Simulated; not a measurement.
# Cs2Pd4F10, PBE: a self-consistent calculation at fixed positions

Program: an electronic-structure code (development build), plane waves with its own PAW datasets. The cell is strained, with displaced atoms. It was generated, and needn't be a real material.

## Input

Lengths are in Å, energies in eV and positions fractional. Keys for the starting density, mixing and convergence are left out.

```yaml
crystal:
  lattice:
    - [-3.244499, 3.751201, 5.406629]
    - [6.356475, 0.020841, -0.095306]
    - [3.269783, 3.81874, -5.440844]
  atoms:
    - { symbol: Cs, position: [0.612226, 0.35535, 0.860335] }
    - { symbol: Cs, position: [0.328371, 0.581914, 0.13463] }
    - { symbol: Pd, position: [0.008016, 0.991413, 0.000309] }
    - { symbol: Pd, position: [0.489313, 0.99988, 0.491963] }
    - { symbol: Pd, position: [0.98185, 0.978586, 0.508243] }
    - { symbol: Pd, position: [0.983514, 0.494205, 0.508047] }
    - { symbol: F, position: [0.330731, 0.075806, 0.15776] }
    - { symbol: F, position: [0.671715, 0.89968, 0.853006] }
    - { symbol: F, position: [0.087285, 0.359214, 0.819347] }
    - { symbol: F, position: [0.684994, 0.834148, 0.463685] }
    - { symbol: F, position: [0.955177, 0.128737, 0.184371] }
    - { symbol: F, position: [0.303651, 0.617005, 0.561331] }
    - { symbol: F, position: [0.968479, 0.605169, 0.200064] }
    - { symbol: F, position: [0.2688, 0.102969, 0.532444] }
    - { symbol: F, position: [0.04471, 0.859648, 0.828269] }
    - { symbol: F, position: [0.682934, 0.361485, 0.431495] }
kpoints:
  mp_grid: { grid: [3, 4, 3], shift: [0.5, 0.0, 0.0] }
magnetization:
  spin_polarized: false
scf:
  occupations: { method: fermi_dirac }
  lower_state_search: "off"
hamiltonian:
  pseudopotentials: { kind: paw }
  xc: pbe
basis:
  ecutwfc: 420
```

## Result

- Free energy: -47312.6064 eV per cell, -2957.0379 eV per atom (its zero depends on the PAW datasets)
- Energy extrapolated to zero smearing: -47312.4269 eV per cell
- Valence electrons: 160
- k-points at the start of the run: 19
- Spin: not polarised

Electrons near each atom are the smooth valence density's integral over a sphere (radii in Å: Cs 1.40, Pd 1.40, F 0.96). The spheres may overlap, only waves up to 11 Å⁻¹ are summed, and the values aren't ionic charges.

| Atom | Electrons |
|---|---|
| Cs 1 | 6.71 |
| Cs 2 | 6.73 |
| Pd 3 | 17.36 |
| Pd 4 | 17.12 |
| Pd 5 | 17.79 |
| Pd 6 | 17.66 |
| F 7 | 6.70 |
| F 8 | 6.65 |
| F 9 | 6.73 |
| F 10 | 6.74 |
| F 11 | 6.67 |
| F 12 | 6.69 |
| F 13 | 6.68 |
| F 14 | 6.77 |
| F 15 | 6.73 |
| F 16 | 6.76 |

Long-wave Fourier components of the smooth valence density, as its integral over the cell times exp(-iG·r), in electrons:

| h k l | d, Å | Re | Im |
|---|---|---|---|
| 0 0 1 | 6.214 | -30.0 | -0.33 |
| 1 0 0 | 6.164 | 33.6 | -2.77 |
| 1 -1 -1 | 5.542 | 33.1 | -2.24 |
| 0 1 0 | 5.400 | 31.3 | 1.80 |
| 1 0 -1 | 5.374 | 10.8 | -4.59 |
| 0 1 1 | 4.882 | -0.79 | -2.02 |
| 1 -1 0 | 4.851 | 2.47 | -2.72 |
| 1 0 1 | 3.785 | 9.21 | -2.77 |
| 1 -1 -2 | 3.666 | 0.91 | -4.12 |
| 2 -1 -1 | 3.632 | -2.94 | -3.55 |
| 0 1 -1 | 3.571 | 5.24 | -2.45 |
| 1 1 0 | 3.564 | -3.21 | 1.54 |
| 1 0 -2 | 3.249 | 28.1 | 6.70 |
| 2 0 -1 | 3.228 | -24.9 | -6.29 |

This state isn't known to be the ground state.
